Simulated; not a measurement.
# PbF2Br2, a composed functional: a self-consistent calculation at fixed positions

Program: an electronic-structure code (development build), plane waves with its own PAW datasets. The cell is a crystal's, with a point defect. It was generated, and needn't be a real material.

## Input

Lengths are in Å, energies in eV and positions fractional. Keys for the starting density, mixing and convergence are left out.

```yaml
crystal:
  lattice:
    - [3.945256, -0.014577, -0.052883]
    - [-0.014577, 4.156199, 0.016315]
    - [-0.096024, 0.029625, 7.831295]
  atoms:
    - { symbol: Pb, position: [0.505301, 0.073282, 0.783098] }
    - { symbol: F, position: [0.907645, 0.974736, 0.035103] }
    - { symbol: F, position: [0.47708, 0.454217, 0.983054] }
    - { symbol: Br, position: [0.937257, 0.46054, 0.636501] }
    - { symbol: Br, position: [0.522106, 0.966108, 0.354168] }
kpoints:
  mp_grid: { grid: [5, 4, 3], shift: [0.0, 0.5, 0.0] }
magnetization:
  spin_polarized: false
scf:
  occupations: { method: fermi_dirac }
  lower_state_search: "off"
hamiltonian:
  pseudopotentials: { kind: paw }
  xc: { exchange: r2scan, correlation: pbesol }
basis:
  ecutwfc: 500
```

## Result

- Free energy: -19153.4577 eV per cell, -3830.6915 eV per atom (its zero depends on the PAW datasets)
- Energy extrapolated to zero smearing: -19153.3290 eV per cell
- Valence electrons: 42
- k-points at the start of the run: 30
- Spin: not polarised

Electrons near each atom are the smooth valence density's integral over a sphere (radii in Å: Pb 1.40, F 0.96, Br 1.40). The spheres may overlap, only waves up to 11 Å⁻¹ are summed, and the values aren't ionic charges.

| Atom | Electrons |
|---|---|
| Pb 1 | 11.75 |
| F 2 | 6.54 |
| F 3 | 6.62 |
| Br 4 | 6.09 |
| Br 5 | 5.73 |

Long-wave Fourier components of the smooth valence density, as its integral over the cell times exp(-iG·r), in electrons:

| h k l | d, Å | Re | Im |
|---|---|---|---|
| 0 0 1 | 7.829 | 8.38 | 11.0 |
| 0 1 0 | 4.156 | 8.59 | -5.21 |
| 1 0 0 | 3.944 | -10.4 | 4.95 |
| 0 0 2 | 3.915 | 1.54 | 2.16 |
| 0 1 1 | 3.682 | 7.28 | -1.29 |
| 0 1 -1 | 3.659 | -3.79 | -1.54 |
| 1 0 -1 | 3.559 | -2.55 | 5.88 |
| 1 0 1 | 3.487 | -2.81 | -3.60 |
| 1 -1 0 | 2.871 | -1.30 | -1.02 |
| 0 1 2 | 2.860 | -5.56 | 6.13 |
| 1 1 0 | 2.851 | -2.03 | 7.35 |
| 0 1 -2 | 2.839 | -6.97 | -1.88 |
| 1 0 -2 | 2.815 | 3.59 | 11.9 |
| 1 0 2 | 2.744 | 7.23 | -8.59 |

This state isn't known to be the ground state.
